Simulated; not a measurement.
# Cd2Cl2O2H2, r2SCAN: a self-consistent calculation at fixed positions

Program: an electronic-structure code (development build), plane waves with its own PAW datasets. The cell is strained, with displaced atoms. It was generated, and needn't be a real material.

## Input

Lengths are in Å, energies in eV and positions fractional. Keys for the starting density, mixing and convergence are left out.

```yaml
crystal:
  lattice:
    - [1.861964, 3.197704, -0.014127]
    - [-1.878032, 3.206981, 0.008431]
    - [-0.063297, -0.009228, 10.40368]
  atoms:
    - { symbol: Cd, position: [0.372001, 0.31371, 0.99597] }
    - { symbol: Cd, position: [0.671399, 0.663105, 0.502517] }
    - { symbol: Cl, position: [0.337229, 0.34828, 0.340909] }
    - { symbol: Cl, position: [0.703188, 0.651855, 0.832978] }
    - { symbol: O, position: [0.016194, 0.002301, 0.104584] }
    - { symbol: O, position: [0.978483, 0.009991, 0.599304] }
    - { symbol: H, position: [0.01493, 0.021509, 0.003512] }
    - { symbol: H, position: [0.021287, 0.979302, 0.495229] }
kpoints:
  mp_grid: { grid: [6, 6, 2], shift: [0.5, 0.5, 0.0] }
magnetization:
  spin_polarized: false
scf:
  occupations: { method: fermi_dirac }
  lower_state_search: "off"
hamiltonian:
  pseudopotentials: { kind: paw }
  xc: r2scan
basis:
  ecutwfc: 500
```

## Result

- Free energy: -19874.1214 eV per cell, -2484.2652 eV per atom (its zero depends on the PAW datasets)
- Energy extrapolated to zero smearing: -19874.1214 eV per cell
- Valence electrons: 68
- k-points at the start of the run: 36
- Spin: not polarised

Electrons near each atom are the smooth valence density's integral over a sphere (radii in Å: Cd 1.40, Cl 1.28, O 0.95, H 0.66). The spheres may overlap, only waves up to 11 Å⁻¹ are summed, and the values aren't ionic charges.

| Atom | Electrons |
|---|---|
| Cd 1 | 18.55 |
| Cd 2 | 18.60 |
| Cl 3 | 6.20 |
| Cl 4 | 6.19 |
| O 5 | 5.67 |
| O 6 | 5.66 |
| H 7 | 0.93 |
| H 8 | 0.85 |

Long-wave Fourier components of the smooth valence density, as its integral over the cell times exp(-iG·r), in electrons:

| h k l | d, Å | Re | Im |
|---|---|---|---|
| 0 0 1 | 10.403 | -0.42 | 0.74 |
| 0 0 2 | 5.202 | 33.6 | -0.36 |
| 0 0 3 | 3.468 | -0.55 | 1.26 |
| 0 1 0 | 3.237 | -6.78 | -1.30 |
| 1 0 0 | 3.223 | -9.10 | 2.67 |
| 1 1 0 | 3.202 | -6.04 | 0.96 |
| 0 1 1 | 3.099 | -3.01 | -21.6 |
| 1 0 -1 | 3.088 | 3.61 | -19.4 |
| 0 1 -1 | 3.082 | 6.55 | -20.7 |
| 1 0 1 | 3.068 | -8.65 | -19.0 |
| 1 1 -1 | 3.062 | -3.47 | 21.3 |
| 1 1 1 | 3.059 | 5.64 | 19.1 |
| 0 1 2 | 2.760 | -5.77 | -12.5 |
| 1 0 -2 | 2.753 | -11.1 | 12.2 |

This state isn't known to be the ground state.
